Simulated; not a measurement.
# Li8Sn4Cu4, PBE: a self-consistent calculation at fixed positions

Program: an electronic-structure code (development build), plane waves with its own PAW datasets. The cell is strained, with displaced atoms. It was generated, and needn't be a real material.

## Input

Lengths are in Å, energies in eV and positions fractional. Keys for the starting density, mixing and convergence are left out.

```yaml
crystal:
  lattice:
    - [-3.039929, 0.008396, 3.048475]
    - [3.103897, -6.13503, 3.09565]
    - [3.002516, 6.050441, 3.027853]
  atoms:
    - { symbol: Li, position: [0.964291, 0.271366, 0.755402] }
    - { symbol: Li, position: [0.939677, 0.770828, 0.267505] }
    - { symbol: Li, position: [0.546042, 0.252653, 0.234208] }
    - { symbol: Li, position: [0.522205, 0.770257, 0.778224] }
    - { symbol: Sn, position: [0.0051, 0.991482, 0.98464] }
    - { symbol: Sn, position: [0.976306, 0.468983, 0.497492] }
    - { symbol: Sn, position: [0.537711, 0.934959, 0.472645] }
    - { symbol: Sn, position: [0.466883, 0.479172, 0.975096] }
    - { symbol: Cu, position: [0.987217, 0.350776, 0.105122] }
    - { symbol: Cu, position: [0.967956, 0.87869, 0.643026] }
    - { symbol: Cu, position: [0.515694, 0.362267, 0.609822] }
    - { symbol: Cu, position: [0.529233, 0.856116, 0.088777] }
    - { symbol: Li, position: [0.990212, 0.092434, 0.350912] }
    - { symbol: Li, position: [0.975141, 0.63322, 0.86728] }
    - { symbol: Li, position: [0.470292, 0.116686, 0.829268] }
    - { symbol: Li, position: [0.457937, 0.63671, 0.398075] }
kpoints:
  mp_grid: { grid: [4, 3, 3], shift: [0.5, 0.0, 0.5] }
magnetization:
  spin_polarized: false
scf:
  occupations: { method: fermi_dirac }
  lower_state_search: "off"
hamiltonian:
  pseudopotentials: { kind: paw }
  xc: pbe
basis:
  ecutwfc: 420
```

## Result

- Free energy: -52237.0787 eV per cell, -3264.8174 eV per atom (its zero depends on the PAW datasets)
- Energy extrapolated to zero smearing: -52237.0005 eV per cell
- Valence electrons: 156
- k-points at the start of the run: 18
- Spin: not polarised

Electrons near each atom are the smooth valence density's integral over a sphere (radii in Å: Li 1.40, Sn 1.40, Cu 1.40). The spheres may overlap, only waves up to 11 Å⁻¹ are summed, and the values aren't ionic charges.

| Atom | Electrons |
|---|---|
| Li 1 | 3.03 |
| Li 2 | 3.09 |
| Li 3 | 2.91 |
| Li 4 | 3.19 |
| Sn 5 | 12.61 |
| Sn 6 | 12.45 |
| Sn 7 | 12.57 |
| Sn 8 | 12.47 |
| Cu 9 | 18.61 |
| Cu 10 | 18.79 |
| Cu 11 | 18.70 |
| Cu 12 | 18.68 |
| Li 13 | 3.01 |
| Li 14 | 3.10 |
| Li 15 | 3.07 |
| Li 16 | 3.24 |

Long-wave Fourier components of the smooth valence density, as the integral over the cell of the density times exp(-iG·r), in electrons:

| h k l | d, Å | Re | Im |
|---|---|---|---|
| 0 1 0 | 7.117 | 2.11 | 0.68 |
| 0 0 1 | 6.987 | 4.24 | 6.36 |
| 0 1 -1 | 6.092 | 4.10 | -0.71 |
| 0 1 1 | 4.323 | 1.32 | 0.30 |
| 1 0 0 | 4.305 | 0.35 | 12.7 |
| 0 2 -1 | 3.704 | 1.19 | -8.09 |
| 1 1 0 | 3.684 | 0.25 | -1.30 |
| 1 -1 0 | 3.684 | 6.50 | 10.6 |
| 1 0 1 | 3.673 | 1.90 | -4.28 |
| 1 0 -1 | 3.658 | 1.74 | -6.01 |
| 0 1 -2 | 3.648 | 0.48 | -0.97 |
| 0 2 0 | 3.559 | 15.7 | 68.6 |
| 1 -1 1 | 3.522 | 29.7 | 51.1 |
| 1 1 -1 | 3.509 | 27.4 | -48.6 |

This state isn't known to be the ground state.
